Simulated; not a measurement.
# RuTi2, r2SCAN with spin-orbit coupling: a self-consistent calculation at fixed positions

Program: an electronic-structure code (development build), plane waves with its own PAW datasets. The cell is a known structure type with other elements put in, then strained and with its atoms displaced. It was generated, and needn't be a real material.

## Input

Lengths are in Å, energies in eV and positions fractional. Keys for the starting density, mixing and convergence are left out.

```yaml
crystal:
  lattice:
    - [0.011142, 3.04499, 0.032678]
    - [3.035313, 0.011142, -0.004777]
    - [1.531354, 1.472475, -5.233542]
  atoms:
    - { symbol: Ru, position: [0.994986, 0.020814, 0.995517], spin: 2, spin_axis: [0.27112, 0.26069, -0.92657] }
    - { symbol: Ti, position: [0.335493, 0.296892, 0.339462], spin: 1, spin_axis: [0.27112, 0.26069, -0.92657] }
    - { symbol: Ti, position: [0.651252, 0.719977, 0.665669], spin: 1, spin_axis: [0.27112, 0.26069, -0.92657] }
kpoints:
  mp_grid: { grid: [6, 6, 4], shift: [0.0, 0.0, 0.5] }
magnetization:
  noncollinear: true
  spin_orbit: true
scf:
  occupations: { method: fermi_dirac }
hamiltonian:
  pseudopotentials: { kind: paw_fr }
  xc: r2scan
basis:
  ecutwfc: 500
```

## Result

- Free energy: -10892.3729 eV per cell, -3630.7910 eV per atom (its zero depends on the PAW datasets)
- Energy extrapolated to zero smearing: -10892.3296 eV per cell
- Valence electrons: 40
- k-points at the start of the run: 144
- Spin: spinor wavefunctions, with every site's spin moment under 0.01 μB

Electrons near each atom are the smooth valence density's integral over a sphere (radii in Å: Ru 1.40, Ti 1.40). The spheres may overlap, only waves up to 11 Å⁻¹ are summed, and the values aren't ionic charges.

| Atom | Electrons |
|---|---|
| Ru 1 | 15.12 |
| Ti 2 | 10.99 |
| Ti 3 | 11.03 |

Long-wave Fourier components of the smooth valence density, as its integral over the cell times exp(-iG·r), in electrons:

| h k l | d, Å | Re | Im |
|---|---|---|---|
| 0 0 1 | 5.247 | 3.07 | 0.55 |
| 1 0 0 | 2.941 | 1.68 | -0.02 |
| 0 1 1 | 2.918 | -0.62 | -0.28 |
| 0 1 0 | 2.913 | 5.93 | -1.05 |
| 1 0 1 | 2.907 | 3.27 | 0.40 |
| 0 0 2 | 2.623 | 2.46 | 0.67 |
| 1 0 -1 | 2.321 | 18.5 | 0.68 |
| 0 1 2 | 2.296 | 18.0 | -1.46 |
| 0 1 -1 | 2.289 | 17.6 | -1.51 |
| 1 0 2 | 2.272 | 18.0 | 0.72 |
| 1 1 1 | 2.157 | 16.7 | -0.74 |
| 1 -1 0 | 2.142 | 16.1 | 1.96 |
| 1 1 0 | 2.004 | -0.77 | -0.50 |
| 1 -1 -1 | 1.995 | 3.71 | 0.54 |

This state isn't known to be the ground state.
